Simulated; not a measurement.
# Ir4Cm2, PBE: a self-consistent calculation at fixed positions

Program: an electronic-structure code (development build), plane waves with its own PAW datasets. The cell is strained, with displaced atoms. It was generated, and needn't be a real material.

## Input

Lengths are in Å, energies in eV and positions fractional. Keys for the starting density, mixing and convergence are left out.

```yaml
crystal:
  lattice:
    - [-0.017153, 3.828008, 4.002324]
    - [3.90152, -0.034217, 4.019388]
    - [3.709852, 3.653404, 0.157451]
  atoms:
    - { symbol: Ir, position: [0.610349, 0.651579, 0.623743], spin: 1.0 }
    - { symbol: Ir, position: [0.164734, 0.569177, 0.58859], spin: -1.0 }
    - { symbol: Ir, position: [0.645336, 0.570666, 0.095231], spin: 1.0 }
    - { symbol: Ir, position: [0.59199, 0.135132, 0.657933], spin: -1.0 }
    - { symbol: Cm, position: [0.027551, 0.045818, 0.970426], spin: 7.0 }
    - { symbol: Cm, position: [0.273659, 0.293894, 0.23531], spin: -7.0 }
kpoints:
  mp_grid: { grid: [4, 4, 4], shift: [0.0, 0.5, 0.5] }
magnetization:
  spin_polarized: true
scf:
  occupations: { method: fermi_dirac }
hamiltonian:
  pseudopotentials: { kind: paw }
  xc: pbe
basis:
  ecutwfc: 420
```

## Result

- Free energy: -80131.5873 eV per cell, -13355.2646 eV per atom (its zero depends on the PAW datasets)
- Energy extrapolated to zero smearing: -80131.5166 eV per cell
- Valence electrons: 104
- k-points at the start of the run: 32
- Spin: collinear
- Total spin moment of the cell: about 0.0 μB

Electrons near each atom are the smooth valence density's integral over a sphere (radii in Å: Ir 1.40, Cm 1.40). The spheres may overlap, only waves up to 11 Å⁻¹ are summed, and the values aren't ionic charges. The spin moments are the program's own, from other spheres that don't overlap.

| Atom | Electrons | Spin moment, μB |
|---|---|---|
| Ir 1 | 16.14 | 0.03 |
| Ir 2 | 16.29 | -0.01 |
| Ir 3 | 16.31 | 0.00 |
| Ir 4 | 16.17 | -0.02 |
| Cm 5 | 15.59 | 6.45 |
| Cm 6 | 15.65 | -6.33 |

Long-wave Fourier components of the smooth valence density, as its integral over the cell times exp(-iG·r), in electrons:

| h k l | d, Å | Re | Im |
|---|---|---|---|
| 0 1 0 | 4.518 | -13.9 | -4.35 |
| 1 0 0 | 4.494 | -11.6 | -0.51 |
| 1 1 1 | 4.457 | 6.20 | -15.3 |
| 0 0 1 | 4.223 | -2.82 | 9.02 |
| 1 1 0 | 3.927 | -1.54 | -0.26 |
| 0 1 1 | 3.807 | 1.99 | 1.00 |
| 1 0 1 | 3.752 | 0.76 | 0.85 |
| 1 2 1 | 2.799 | 10.4 | 5.60 |
| 2 1 1 | 2.766 | 15.1 | -5.06 |
| 1 -1 0 | 2.751 | 17.8 | 3.04 |
| 1 0 -1 | 2.672 | 16.5 | 6.15 |
| 0 1 -1 | 2.662 | 15.1 | -9.88 |
| 1 1 2 | 2.600 | 15.7 | -4.63 |
| 2 2 1 | 2.395 | 10.4 | -22.6 |

This state isn't known to be the ground state. An open f shell has many self-consistent states, and a run often ends in a higher one.
